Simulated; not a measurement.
# Ge2UCo2, PBE: a self-consistent calculation at fixed positions

Program: an electronic-structure code (development build), plane waves with its own PAW datasets. The cell matches entry 1540087 of the Crystallography Open Database, at 1.018 times its volume per atom.

## Input

Lengths are in Å, energies in eV and positions fractional. Keys for the starting density, mixing and convergence are left out.

```yaml
crystal:
  lattice:
    - [0.0, 4.031214, 0.0]
    - [4.031214, 0.0, 0.0]
    - [2.015607, 2.015607, -4.949503]
  atoms:
    - { symbol: Ge, position: [0.376, 0.376, 0.248] }
    - { symbol: Ge, position: [0.624, 0.624, 0.752] }
    - { symbol: U, position: [0.0, 0.0, 0.0] }
    - { symbol: Co, position: [0.75, 0.25, 0.5] }
    - { symbol: Co, position: [0.25, 0.75, 0.5] }
kpoints:
  mp_grid: { grid: [5, 5, 4], shift: [0.5, 0.5, 0.0] }
magnetization:
  spin_polarized: false
scf:
  occupations: { method: fermi_dirac }
  lower_state_search: "off"
hamiltonian:
  pseudopotentials: { kind: paw }
  xc: pbe
basis:
  ecutwfc: 420
```

## Result

- Free energy: -32934.3042 eV per cell, -6586.8608 eV per atom (its zero depends on the PAW datasets)
- Energy extrapolated to zero smearing: -32934.1157 eV per cell
- Valence electrons: 76
- k-points at the start of the run: 33
- Spin: not polarised

Electrons near each atom are the smooth valence density's integral over a sphere (radii in Å: Ge 1.40, U 1.40, Co 1.39). The spheres may overlap, only waves up to 11 Å⁻¹ are summed, and the values aren't ionic charges.

| Atom | Electrons |
|---|---|
| Ge 1 | 13.35 |
| Ge 2 | 13.35 |
| U 3 | 10.85 |
| Co 4 | 16.77 |
| Co 5 | 16.77 |

Long-wave Fourier components of the smooth valence density, as the integral over the cell of the density times exp(-iG·r), in electrons:

| h k l | d, Å | Re | Im |
|---|---|---|---|
| 0 0 1 | 4.949 | -20.3 | 0.00 |
| 0 1 0 | 3.733 | -8.01 | 0.00 |
| 0 1 1 | 3.733 | -8.01 | 0.00 |
| 1 0 0 | 3.733 | -8.01 | 0.00 |
| 1 0 1 | 3.733 | -8.01 | 0.00 |
| 1 1 1 | 2.850 | -0.95 | 0.00 |
| 1 -1 0 | 2.850 | -0.95 | 0.00 |
| 0 1 2 | 2.553 | 16.1 | 0.00 |
| 0 1 -1 | 2.553 | 16.1 | 0.00 |
| 1 0 2 | 2.553 | 16.1 | 0.00 |
| 1 0 -1 | 2.553 | 16.1 | 0.00 |
| 0 0 2 | 2.475 | 8.89 | 0.00 |
| 1 1 0 | 2.470 | 26.3 | 0.00 |
| 1 1 2 | 2.470 | 26.3 | 0.00 |

This state isn't known to be the ground state. Spin polarisation was switched off, and a magnetic state may lie much lower.
